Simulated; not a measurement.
# Mg4O4H4F4, PBE: a self-consistent calculation at fixed positions

Program: an electronic-structure code (development build), plane waves with its own PAW datasets. The cell is strained, with displaced atoms. It was generated, and needn't be a real material.

## Input

Lengths are in Å, energies in eV and positions fractional. Keys for the starting density, mixing and convergence are left out.

```yaml
crystal:
  lattice:
    - [9.897583, -0.283499, -0.178536]
    - [-0.085982, 3.011826, -0.030402]
    - [-0.082413, -0.046271, 4.585651]
  atoms:
    - { symbol: Mg, position: [0.135785, 0.772427, 0.519571] }
    - { symbol: Mg, position: [0.368567, 0.277174, 0.016088] }
    - { symbol: Mg, position: [0.638486, 0.774835, 0.995731] }
    - { symbol: Mg, position: [0.868668, 0.24358, 0.487211] }
    - { symbol: O, position: [0.453261, 0.753022, 0.771552] }
    - { symbol: O, position: [0.046042, 0.257818, 0.288154] }
    - { symbol: O, position: [0.949128, 0.755731, 0.730497] }
    - { symbol: O, position: [0.540337, 0.267004, 0.224581] }
    - { symbol: H, position: [0.922617, 0.776429, 0.895348] }
    - { symbol: H, position: [0.581202, 0.239892, 0.442936] }
    - { symbol: H, position: [0.424841, 0.741612, 0.574555] }
    - { symbol: H, position: [0.074429, 0.242704, 0.077299] }
    - { symbol: F, position: [0.205772, 0.266711, 0.739706] }
    - { symbol: F, position: [0.29395, 0.769259, 0.241898] }
    - { symbol: F, position: [0.711431, 0.251973, 0.75654] }
    - { symbol: F, position: [0.798915, 0.75838, 0.25987] }
kpoints:
  mp_grid: { grid: [2, 6, 4], shift: [0.5, 0.5, 0.0] }
magnetization:
  spin_polarized: false
scf:
  occupations: { method: fermi_dirac, width: 0.0521 }
  lower_state_search: "off"
hamiltonian:
  pseudopotentials: { kind: paw }
  xc: pbe
basis:
  ecutwfc: 420
```

## Result

- Free energy: -13277.4653 eV per cell, -829.8416 eV per atom (its zero depends on the PAW datasets)
- Energy extrapolated to zero smearing: -13277.4653 eV per cell
- Valence electrons: 96
- k-points at the start of the run: 24
- Spin: not polarised

Electrons near each atom are the smooth valence density's integral over a sphere (radii in Å: Mg 1.40, O 0.95, H 0.66, F 0.96). The spheres may overlap, only waves up to 11 Å⁻¹ are summed, and the values aren't ionic charges.

| Atom | Electrons |
|---|---|
| Mg 1 | 10.03 |
| Mg 2 | 10.03 |
| Mg 3 | 9.82 |
| Mg 4 | 10.15 |
| O 5 | 5.96 |
| O 6 | 5.91 |
| O 7 | 6.11 |
| O 8 | 5.86 |
| H 9 | 1.58 |
| H 10 | 0.82 |
| H 11 | 1.14 |
| H 12 | 0.93 |
| F 13 | 6.80 |
| F 14 | 6.78 |
| F 15 | 6.78 |
| F 16 | 6.81 |

Long-wave Fourier components of the smooth valence density, as its integral over the cell times exp(-iG·r), in electrons:

| h k l | d, Å | Re | Im |
|---|---|---|---|
| 1 0 0 | 9.880 | 0.47 | 0.07 |
| 2 0 0 | 4.940 | -5.51 | 1.53 |
| 0 0 1 | 4.583 | -0.66 | 0.07 |
| 1 0 -1 | 4.217 | -22.9 | -0.31 |
| 1 0 1 | 4.100 | -22.9 | 1.21 |
| 2 0 -1 | 3.423 | -3.44 | 0.86 |
| 2 0 1 | 3.300 | 2.73 | -0.29 |
| 3 0 0 | 3.293 | -1.21 | -0.41 |
| 0 1 0 | 3.008 | 1.15 | 0.04 |
| 1 -1 0 | 2.925 | 1.33 | 1.32 |
| 1 1 0 | 2.832 | 0.92 | 1.33 |
| 3 0 -1 | 2.722 | 21.1 | -0.23 |
| 2 -1 0 | 2.638 | -5.94 | -0.74 |
| 3 0 1 | 2.629 | 21.6 | -1.52 |

This state isn't known to be the ground state.
